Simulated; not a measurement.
# Sb2TeSe2, HSE06: a self-consistent calculation at fixed positions

Program: an electronic-structure code (development build), plane waves with its own PAW datasets. The cell is strained, with displaced atoms. It was generated, and needn't be a real material.

## Input

Lengths are in Å, energies in eV and positions fractional. Keys for the starting density, mixing and convergence are left out.

```yaml
crystal:
  lattice:
    - [2.073933, 3.367235, -0.049793]
    - [-2.037811, 3.34638, -0.060408]
    - [0.013339, -2.389997, 9.371937]
  atoms:
    - { symbol: Sb, position: [0.388813, 0.406528, 0.156305] }
    - { symbol: Sb, position: [0.564135, 0.657522, 0.798629] }
    - { symbol: Te, position: [0.180716, 0.188285, 0.640447] }
    - { symbol: Se, position: [0.845291, 0.743824, 0.346656] }
    - { symbol: Se, position: [0.00518, 0.984729, 0.00567] }
kpoints:
  mp_grid: { grid: [4, 4, 1], shift: [0, 0, 0] }
magnetization:
  spin_polarized: false
scf:
  occupations: { method: fermi_dirac }
hamiltonian:
  pseudopotentials: { kind: paw }
  xc: hse06
basis:
  ecutwfc: 420
```

## Result

The hybrid ran on the mesh above. Its free energy and density were then corrected to a 5×5×2 mesh, by adding the change that a PBE run showed between the two meshes.

- Free energy: -30902.3480 eV per cell, -6180.4696 eV per atom (its zero depends on the PAW datasets)
- Valence electrons: 78
- k-points at the start of the run: 10
- Spin: not polarised

Electrons near each atom are the smooth valence density's integral over a sphere (radii in Å: Sb 1.40, Te 1.40, Se 1.40). The spheres may overlap, only waves up to 11 Å⁻¹ are summed, and the values aren't ionic charges.

| Atom | Electrons |
|---|---|
| Sb 1 | 12.98 |
| Sb 2 | 13.16 |
| Te 3 | 14.22 |
| Se 4 | 14.89 |
| Se 5 | 15.17 |

Long-wave Fourier components of the smooth valence density, as the integral over the cell of the density times exp(-iG·r), in electrons:

| h k l | d, Å | Re | Im |
|---|---|---|---|
| 0 0 1 | 9.331 | 8.95 | 0.11 |
| 0 0 2 | 4.666 | -7.66 | -4.49 |
| 1 0 0 | 3.490 | 6.39 | -2.57 |
| 0 1 0 | 3.453 | 1.73 | 5.93 |
| 1 0 -1 | 3.426 | -8.13 | 2.62 |
| 0 1 -1 | 3.403 | -1.55 | -4.54 |
| 1 1 -1 | 3.344 | -3.89 | 2.50 |
| 1 1 0 | 3.239 | -0.80 | -0.81 |
| 1 0 1 | 3.131 | 4.72 | -6.82 |
| 0 0 3 | 3.110 | 14.3 | -6.69 |
| 0 1 1 | 3.096 | 7.96 | 4.18 |
| 1 1 -2 | 3.065 | 12.5 | 8.52 |
| 1 0 -2 | 2.998 | 41.1 | -5.20 |
| 0 1 -2 | 2.991 | 44.3 | -4.49 |

This state isn't known to be the ground state.
